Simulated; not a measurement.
# LuB2Co3, a composed functional: a self-consistent calculation at fixed positions

Program: an electronic-structure code (development build), plane waves with its own PAW datasets. The cell matches entry 1510620 of the Crystallography Open Database, at 0.972 times its volume per atom.

## Input

Lengths are in Å, energies in eV and positions fractional. Keys for the starting density, mixing and convergence are left out.

```yaml
crystal:
  lattice:
    - [4.91163421, 0.0, 0.0]
    - [-2.4558171, 4.25360002, 0.0]
    - [0.0, 0.0, 3.00601126]
  atoms:
    - { symbol: Lu, position: [0.0, 0.0, 0.0] }
    - { symbol: B, position: [0.3333, 0.6667, 0.0] }
    - { symbol: B, position: [0.6666, 0.3333, 0.0] }
    - { symbol: Co, position: [0.5, 0.0, 0.5], spin: 3.0 }
    - { symbol: Co, position: [0.5, 0.5, 0.5], spin: -3.0 }
    - { symbol: Co, position: [0.0, 0.5, 0.5], spin: 3.0 }
kpoints:
  mp_grid: { grid: [4, 4, 6], shift: [0, 0, 0] }
magnetization:
  spin_polarized: true
scf:
  occupations: { method: gaussian, width: 0.0288 }
hamiltonian:
  pseudopotentials: { kind: paw }
  xc:
    exchange: pbe
    correlation: pbe
    exx: { coeff: 0.262, omega: 0.2 }
basis:
  ecutwfc: 420
```

## Result

- Free energy: -30418.3594 eV per cell, -5069.7266 eV per atom (its zero depends on the PAW datasets)
- Energy extrapolated to zero smearing: -30418.3594 eV per cell
- Valence electrons: 82
- k-points at the start of the run: 40
- Spin: collinear
- Total spin moment of the cell: about 1.0 μB

Electrons near each atom are the smooth valence density's integral over a sphere (radii in Å: Lu 1.40, B 1.15, Co 1.39). The spheres may overlap, only waves up to 11 Å⁻¹ are summed, and the values aren't ionic charges. The spin moments are the program's own, from other spheres that don't overlap.

| Atom | Electrons | Spin moment, μB |
|---|---|---|
| Lu 1 | 22.97 | -0.08 |
| B 2 | 3.15 | -0.03 |
| B 3 | 3.15 | -0.03 |
| Co 4 | 17.53 | 1.30 |
| Co 5 | 17.54 | -1.26 |
| Co 6 | 17.53 | 1.30 |

Long-wave Fourier components of the smooth valence density, as its integral over the cell times exp(-iG·r), in electrons:

| h k l | d, Å | Re | Im |
|---|---|---|---|
| 0 1 0 | 4.254 | 3.73 | 0.00 |
| 1 0 0 | 4.254 | 3.73 | 0.00 |
| 1 -1 0 | 4.254 | 3.73 | 0.00 |
| 0 0 1 | 3.006 | -17.9 | 0.00 |
| 1 1 0 | 2.456 | 5.57 | 0.00 |
| 1 -2 0 | 2.456 | 5.53 | 0.00 |
| 2 -1 0 | 2.456 | 5.53 | 0.00 |
| 0 1 1 | 2.455 | 25.3 | 0.00 |
| 0 1 -1 | 2.455 | 25.3 | 0.00 |
| 1 0 1 | 2.455 | 25.3 | 0.00 |
| 1 0 -1 | 2.455 | 25.3 | 0.00 |
| 1 -1 1 | 2.455 | 25.3 | 0.00 |
| 1 -1 -1 | 2.455 | 25.3 | 0.00 |
| 0 2 0 | 2.127 | 42.8 | 0.00 |

This state isn't known to be the ground state.
